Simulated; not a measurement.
# SrGaHSi, a composed functional: a self-consistent calculation at fixed positions

Program: an electronic-structure code (development build), plane waves with its own PAW datasets. The cell is a slab in vacuum. It was generated, and needn't be a real material.

## Input

Lengths are in Å, energies in eV and positions fractional. Keys for the starting density, mixing and convergence are left out.

```yaml
crystal:
  lattice:
    - [5.054592, 0.0, 0.0]
    - [-0.024607, 4.212394, 0.0]
    - [0.0, 0.0, 19.25724024]
  atoms:
    - { symbol: Sr, position: [0.992878, 0.37923, 0.55860757] }
    - { symbol: Ga, position: [0.533061, 0.901988, 0.50415227] }
    - { symbol: H, position: [0.904561, 0.92394, 0.5032241] }
    - { symbol: Si, position: [0.440536, 0.452351, 0.44139243] }
kpoints:
  mp_grid: { grid: [4, 4, 1], shift: [0.5, 0.5, 0.0] }
magnetization:
  spin_polarized: false
scf:
  occupations: { method: fermi_dirac }
  lower_state_search: "off"
hamiltonian:
  pseudopotentials: { kind: paw }
  xc: { exchange: b88, correlation: pbe }
efield:
  axis: 3
  dipole_correction: true
  amplitude: 0.048
basis:
  ecutwfc: 420
```

## Result

- Free energy: -8003.0767 eV per cell, -2000.7692 eV per atom (its zero depends on the PAW datasets)
- Energy extrapolated to zero smearing: -8003.0207 eV per cell
- Valence electrons: 28
- k-points at the start of the run: 8
- Spin: not polarised

Electrons near each atom are the smooth valence density's integral over a sphere (radii in Å: Sr 1.40, Ga 1.40, H 0.66, Si 1.40). The spheres may overlap, only waves up to 11 Å⁻¹ are summed, and the values aren't ionic charges.

| Atom | Electrons |
|---|---|
| Sr 1 | 8.03 |
| Ga 2 | 12.08 |
| H 3 | 0.64 |
| Si 4 | 3.02 |

Long-wave Fourier components of the smooth valence density, as the integral over the cell of the density times exp(-iG·r), in electrons:

| h k l | d, Å | Re | Im |
|---|---|---|---|
| 0 0 1 | 19.257 | -26.6 | 2.37 |
| 0 0 2 | 9.629 | 22.8 | -4.26 |
| 0 0 3 | 6.419 | -17.9 | 5.43 |
| 1 0 0 | 5.054 | -5.55 | 2.18 |
| 1 0 1 | 4.889 | 5.26 | 0.68 |
| 1 0 -1 | 4.889 | 6.32 | -5.13 |
| 0 0 4 | 4.814 | 13.0 | -5.84 |
| 1 0 2 | 4.475 | -5.55 | -2.77 |
| 1 0 -2 | 4.475 | -7.40 | 7.41 |
| 0 1 0 | 4.212 | 2.90 | 1.60 |
| 0 1 1 | 4.115 | -2.22 | -2.60 |
| 0 1 -1 | 4.115 | -4.47 | -1.27 |
| 1 0 3 | 3.971 | 6.36 | 3.68 |
| 1 0 -3 | 3.971 | 8.56 | -8.52 |

This state isn't known to be the ground state.
